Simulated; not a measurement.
# In2La4, PBE: a self-consistent calculation at fixed positions

Program: an electronic-structure code (development build), plane waves with its own PAW datasets. The cell is a known structure type with other elements put in, at an estimated volume. It was generated, and needn't be a real material.

## Input

Lengths are in Å, energies in eV and positions fractional. Keys for the starting density, mixing and convergence are left out.

```yaml
crystal:
  lattice:
    - [5.61327, 0.0, 0.0]
    - [-2.806635, 4.861237, 0.0]
    - [0.0, 0.0, 7.046921]
  atoms:
    - { symbol: In, position: [0.3333, 0.6667, 0.25] }
    - { symbol: In, position: [0.6666, 0.3333, 0.75] }
    - { symbol: La, position: [0.3333, 0.6667, 0.75] }
    - { symbol: La, position: [0.6666, 0.3333, 0.25] }
    - { symbol: La, position: [0.0, 0.0, 0.0] }
    - { symbol: La, position: [0.0, 0.0, 0.5] }
kpoints:
  mp_grid: { grid: [4, 4, 3], shift: [0.0, 0.0, 0.0] }
magnetization:
  spin_polarized: false
scf:
  occupations: { method: cold, width: 0.1569 }
  lower_state_search: "off"
hamiltonian:
  pseudopotentials: { kind: paw }
  xc: pbe
basis:
  ecutwfc: 420
```

## Result

- Free energy: -36198.2760 eV per cell, -6033.0460 eV per atom (its zero depends on the PAW datasets)
- Energy extrapolated to zero smearing: -36198.2749 eV per cell
- Valence electrons: 70
- k-points at the start of the run: 14
- Spin: not polarised

Electrons near each atom are the smooth valence density's integral over a sphere (radii in Å: In 1.40, La 1.40). The spheres may overlap, only waves up to 11 Å⁻¹ are summed, and the values aren't ionic charges.

| Atom | Electrons |
|---|---|
| In 1 | 11.54 |
| In 2 | 11.54 |
| La 3 | 8.26 |
| La 4 | 8.26 |
| La 5 | 8.24 |
| La 6 | 8.24 |

Long-wave Fourier components of the smooth valence density, as its integral over the cell times exp(-iG·r), in electrons:

| h k l | d, Å | Re | Im |
|---|---|---|---|
| 0 1 0 | 4.861 | -3.26 | 0.00 |
| 1 0 0 | 4.861 | -3.27 | -0.01 |
| 1 -1 0 | 4.861 | -3.27 | -0.01 |
| 0 1 1 | 4.002 | 6.04 | 0.00 |
| 0 1 -1 | 4.002 | -6.04 | 0.00 |
| 1 0 1 | 4.002 | -6.03 | 0.00 |
| 1 0 -1 | 4.002 | 6.03 | 0.00 |
| 1 -1 1 | 4.002 | 6.03 | 0.00 |
| 1 -1 -1 | 4.002 | -6.03 | 0.00 |
| 0 0 2 | 3.523 | -17.4 | 0.00 |
| 0 1 2 | 2.853 | 17.9 | 0.00 |
| 0 1 -2 | 2.853 | 17.9 | 0.00 |
| 1 0 2 | 2.853 | 17.9 | 0.00 |
| 1 0 -2 | 2.853 | 17.9 | 0.00 |

This state isn't known to be the ground state.
